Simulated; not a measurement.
# Pd, PBE with spin-orbit coupling: a self-consistent calculation at fixed positions

Program: an electronic-structure code (development build), plane waves with its own PAW datasets. The cell is a known structure type with other elements put in, then strained and with its atoms displaced. It was generated, and needn't be a real material.

## Input

Lengths are in Å, energies in eV and positions fractional. Keys for the starting density, mixing and convergence are left out.

```yaml
crystal:
  lattice:
    - [-1.469565, 1.512664, 1.498877]
    - [1.427462, -1.540804, 1.484914]
    - [1.511089, 1.582329, -1.527017]
  atoms:
    - { symbol: Pd, position: [0.024196, 0.016262, 0.032047], spin: 1, spin_axis: [0.56635, 0.59305, -0.57232] }
kpoints:
  mp_grid: { grid: [8, 8, 8], shift: [0.5, 0.0, 0.0] }
magnetization:
  noncollinear: true
  spin_orbit: true
scf:
  occupations: { method: fermi_dirac }
hamiltonian:
  pseudopotentials: { kind: paw_fr }
  xc: pbe
basis:
  ecutwfc: 420
```

## Result

- Free energy: -6974.7211 eV per cell, -6974.7211 eV per atom (its zero depends on the PAW datasets)
- Energy extrapolated to zero smearing: -6974.7020 eV per cell
- Valence electrons: 18
- k-points at the start of the run: 256
- Spin: spinor wavefunctions, with every site's spin moment under 0.01 μB

Electrons near each atom are the smooth valence density's integral over a sphere (radii in Å: Pd 1.40). The spheres may overlap, only waves up to 11 Å⁻¹ are summed, and the values aren't ionic charges.

| Atom | Electrons |
|---|---|
| Pd 1 | 17.57 |

Long-wave Fourier components of the smooth valence density, as its integral over the cell times exp(-iG·r), in electrons:

| h k l | d, Å | Re | Im |
|---|---|---|---|
| 0 1 -1 | 2.167 | 8.23 | 0.82 |
| 0 0 1 | 2.159 | 8.07 | -1.65 |
| 1 0 0 | 2.128 | 7.98 | -1.22 |
| 1 0 -1 | 2.123 | 8.04 | 0.40 |
| 1 -1 0 | 2.102 | 7.93 | -0.40 |
| 0 1 0 | 2.064 | 7.70 | -0.79 |
| 1 -1 1 | 1.547 | 4.43 | -1.14 |
| 1 1 -1 | 1.491 | 4.18 | -0.22 |
| 1 -1 -1 | 1.468 | 3.97 | 0.61 |
| 0 1 -2 | 1.270 | 2.43 | 0.75 |
| 1 1 -2 | 1.247 | 2.36 | 0.35 |
| 1 0 1 | 1.242 | 2.20 | -0.81 |
| 1 0 -2 | 1.238 | 2.25 | 0.57 |
| 1 -2 1 | 1.234 | 2.26 | -0.34 |

This state isn't known to be the ground state.
